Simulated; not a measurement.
# K4HgP2, a composed functional: a self-consistent calculation at fixed positions

Program: an electronic-structure code (development build), plane waves with its own PAW datasets. The cell is a slab in vacuum. It was generated, and needn't be a real material.

## Input

Lengths are in Å, energies in eV and positions fractional. Keys for the starting density, mixing and convergence are left out.

```yaml
crystal:
  lattice:
    - [5.612015, 0.0, 0.0]
    - [2.810063, 9.073748, 0.0]
    - [0.0, 0.0, 20.89890091]
  atoms:
    - { symbol: K, position: [0.492917, 0.854903, 0.43402397] }
    - { symbol: K, position: [0.812671, 0.212029, 0.49843587] }
    - { symbol: Hg, position: [0.397504, 0.092936, 0.59098133] }
    - { symbol: P, position: [0.513235, 0.824681, 0.59328005] }
    - { symbol: P, position: [0.271196, 0.346297, 0.56449828] }
    - { symbol: K, position: [0.239398, 0.39894, 0.40671995] }
    - { symbol: K, position: [0.078565, 0.699068, 0.53493414] }
kpoints:
  mp_grid: { grid: [4, 2, 1], shift: [0.5, 0.5, 0.0] }
magnetization:
  spin_polarized: false
scf:
  occupations: { method: fermi_dirac }
  lower_state_search: "off"
hamiltonian:
  pseudopotentials: { kind: paw }
  xc: { exchange: { rpw86: 0.78, rpbe: 0.22 }, correlation: pbe }
efield:
  axis: 3
  dipole_correction: true
  amplitude: 0.009
basis:
  ecutwfc: 420
```

## Result

- Free energy: -21622.4025 eV per cell, -3088.9146 eV per atom (its zero depends on the PAW datasets)
- Energy extrapolated to zero smearing: -21622.2747 eV per cell
- Valence electrons: 66
- k-points at the start of the run: 4
- Spin: not polarised

Electrons near each atom are the smooth valence density's integral over a sphere (radii in Å: K 1.40, Hg 1.40, P 1.39). The spheres may overlap, only waves up to 11 Å⁻¹ are summed, and the values aren't ionic charges.

| Atom | Electrons |
|---|---|
| K 1 | 7.81 |
| K 2 | 7.83 |
| Hg 3 | 18.68 |
| P 4 | 4.19 |
| P 5 | 4.30 |
| K 6 | 7.82 |
| K 7 | 7.83 |

Long-wave Fourier components of the smooth valence density, as its integral over the cell times exp(-iG·r), in electrons:

| h k l | d, Å | Re | Im |
|---|---|---|---|
| 0 0 1 | 20.899 | -58.1 | 8.95 |
| 0 0 2 | 10.450 | 37.8 | -14.9 |
| 0 1 0 | 9.074 | 12.9 | -8.62 |
| 0 1 1 | 8.323 | -7.91 | 16.8 |
| 0 1 -1 | 8.323 | -13.9 | -2.29 |
| 0 0 3 | 6.966 | -13.1 | 15.9 |
| 0 1 2 | 6.851 | 0.56 | -18.5 |
| 0 1 -2 | 6.851 | 10.8 | 11.2 |
| 0 1 3 | 5.526 | 6.45 | 13.3 |
| 0 1 -3 | 5.526 | -5.01 | -14.5 |
| 1 1 0 | 5.362 | -22.2 | 3.81 |
| 1 0 0 | 5.361 | -15.5 | -17.8 |
| 0 0 4 | 5.225 | -7.53 | -12.3 |
| 1 1 1 | 5.194 | 18.1 | -10.6 |

This state isn't known to be the ground state.
